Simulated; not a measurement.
# O8Fe2Ir2, r2SCAN: a self-consistent calculation at fixed positions

Program: an electronic-structure code (development build), plane waves with its own PAW datasets. The cell is a known structure type with other elements put in, at an estimated volume. It was generated, and needn't be a real material.

## Input

Lengths are in Å, energies in eV and positions fractional. Keys for the starting density, mixing and convergence are left out.

```yaml
crystal:
  lattice:
    - [4.64488713, 2.83071639, 0.0]
    - [4.64488713, -2.83071639, 0.0]
    - [0.1591575, 0.0, -4.5804631]
  atoms:
    - { symbol: O, position: [0.1249, 0.1249, 0.218] }
    - { symbol: O, position: [0.8751, 0.8751, 0.782] }
    - { symbol: Fe, position: [0.253, 0.253, 0.495] }
    - { symbol: Fe, position: [0.747, 0.747, 0.505] }
    - { symbol: O, position: [0.3786, 0.918, 0.7067] }
    - { symbol: O, position: [0.082, 0.6214, 0.2933] }
    - { symbol: O, position: [0.6214, 0.082, 0.2933] }
    - { symbol: O, position: [0.918, 0.3786, 0.7067] }
    - { symbol: O, position: [0.4104, 0.4104, 0.755] }
    - { symbol: O, position: [0.5896, 0.5896, 0.245] }
    - { symbol: Ir, position: [0.7737, 0.2263, 0.0] }
    - { symbol: Ir, position: [0.2263, 0.7737, 0.0] }
kpoints:
  mp_grid: { grid: [4, 4, 4], shift: [0.5, 0.5, 0.5] }
magnetization:
  spin_polarized: false
scf:
  occupations: { method: fermi_dirac }
  lower_state_search: "off"
hamiltonian:
  pseudopotentials: { kind: paw }
  xc: r2scan
basis:
  ecutwfc: 500
```

## Result

- Free energy: -37407.6337 eV per cell, -3117.3028 eV per atom (its zero depends on the PAW datasets)
- Energy extrapolated to zero smearing: -37407.4529 eV per cell
- Valence electrons: 114
- k-points at the start of the run: 20
- Spin: not polarised

Electrons near each atom are the smooth valence density's integral over a sphere (radii in Å: O 0.95, Fe 1.40, Ir 1.40). The spheres may overlap, only waves up to 11 Å⁻¹ are summed, and the values aren't ionic charges.

| Atom | Electrons |
|---|---|
| O 1 | 5.77 |
| O 2 | 5.77 |
| Fe 3 | 17.03 |
| Fe 4 | 17.03 |
| O 5 | 5.76 |
| O 6 | 5.76 |
| O 7 | 5.76 |
| O 8 | 5.76 |
| O 9 | 5.65 |
| O 10 | 5.65 |
| Ir 11 | 16.55 |
| Ir 12 | 16.55 |

Long-wave Fourier components of the smooth valence density, as its integral over the cell times exp(-iG·r), in electrons:

| h k l | d, Å | Re | Im |
|---|---|---|---|
| 0 1 0 | 4.834 | 3.51 | 0.00 |
| 1 0 0 | 4.834 | 3.51 | 0.00 |
| 1 1 0 | 4.642 | -2.38 | 0.00 |
| 0 0 1 | 4.580 | -4.15 | 0.00 |
| 0 1 1 | 3.355 | 3.97 | 0.00 |
| 1 0 1 | 3.355 | 3.97 | 0.00 |
| 1 1 1 | 3.319 | 46.2 | 0.00 |
| 0 1 -1 | 3.295 | 4.73 | 0.00 |
| 1 0 -1 | 3.295 | 4.73 | 0.00 |
| 1 1 -1 | 3.205 | 45.5 | 0.00 |
| 1 -1 0 | 2.831 | 4.87 | 0.00 |
| 1 2 0 | 2.716 | -2.95 | 0.00 |
| 2 1 0 | 2.716 | -2.95 | 0.00 |
| 0 2 0 | 2.417 | -26.8 | 0.00 |

This state isn't known to be the ground state.
